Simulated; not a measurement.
# VN, PBE: a self-consistent calculation at fixed positions

Program: an electronic-structure code (development build), plane waves with its own PAW datasets. The cell matches entry 1011318 of the Crystallography Open Database, at 0.912 times its volume per atom.

## Input

Lengths are in Å, energies in eV and positions fractional. Keys for the starting density, mixing and convergence are left out.

```yaml
crystal:
  lattice:
    - [0.0, 2.075484, 2.075484]
    - [2.075484, 0.0, 2.075484]
    - [2.075484, 2.075484, 0.0]
  atoms:
    - { symbol: V, position: [0.5, 0.5, 0.5] }
    - { symbol: "N", position: [0.0, 0.0, 0.0] }
kpoints:
  mp_grid: { grid: [7, 7, 7], shift: [0.0, 0.0, 0.0] }
magnetization:
  spin_polarized: false
scf:
  occupations: { method: fermi_dirac }
  lower_state_search: "off"
hamiltonian:
  pseudopotentials: { kind: paw }
  xc: pbe
basis:
  ecutwfc: 420
```

## Result

- Free energy: -3298.3719 eV per cell, -1649.1860 eV per atom (its zero depends on the PAW datasets)
- Energy extrapolated to zero smearing: -3298.3443 eV per cell
- Valence electrons: 18
- k-points at the start of the run: 20
- Spin: not polarised

Electrons near each atom are the smooth valence density's integral over a sphere (radii in Å: V 1.40, N 1.02). The spheres may overlap, only waves up to 11 Å⁻¹ are summed, and the values aren't ionic charges.

| Atom | Electrons |
|---|---|
| V 1 | 12.97 |
| N 2 | 5.06 |

Long-wave Fourier components of the smooth valence density, as its integral over the cell times exp(-iG·r), in electrons:

| h k l | d, Å | Re | Im |
|---|---|---|---|
| 0 0 1 | 2.397 | -4.18 | 0.00 |
| 0 1 0 | 2.397 | -4.18 | 0.00 |
| 1 0 0 | 2.397 | -4.18 | 0.00 |
| 1 1 1 | 2.397 | -4.18 | 0.00 |
| 0 1 1 | 2.075 | 8.15 | 0.00 |
| 1 0 1 | 2.075 | 8.15 | 0.00 |
| 1 1 0 | 2.075 | 8.15 | 0.00 |
| 0 1 -1 | 1.468 | 4.55 | 0.00 |
| 1 0 -1 | 1.468 | 4.55 | 0.00 |
| 1 1 2 | 1.468 | 4.55 | 0.00 |
| 1 2 1 | 1.468 | 4.55 | 0.00 |
| 1 -1 0 | 1.468 | 4.55 | 0.00 |
| 2 1 1 | 1.468 | 4.55 | 0.00 |
| 0 1 2 | 1.252 | -1.98 | 0.00 |

This state isn't known to be the ground state.
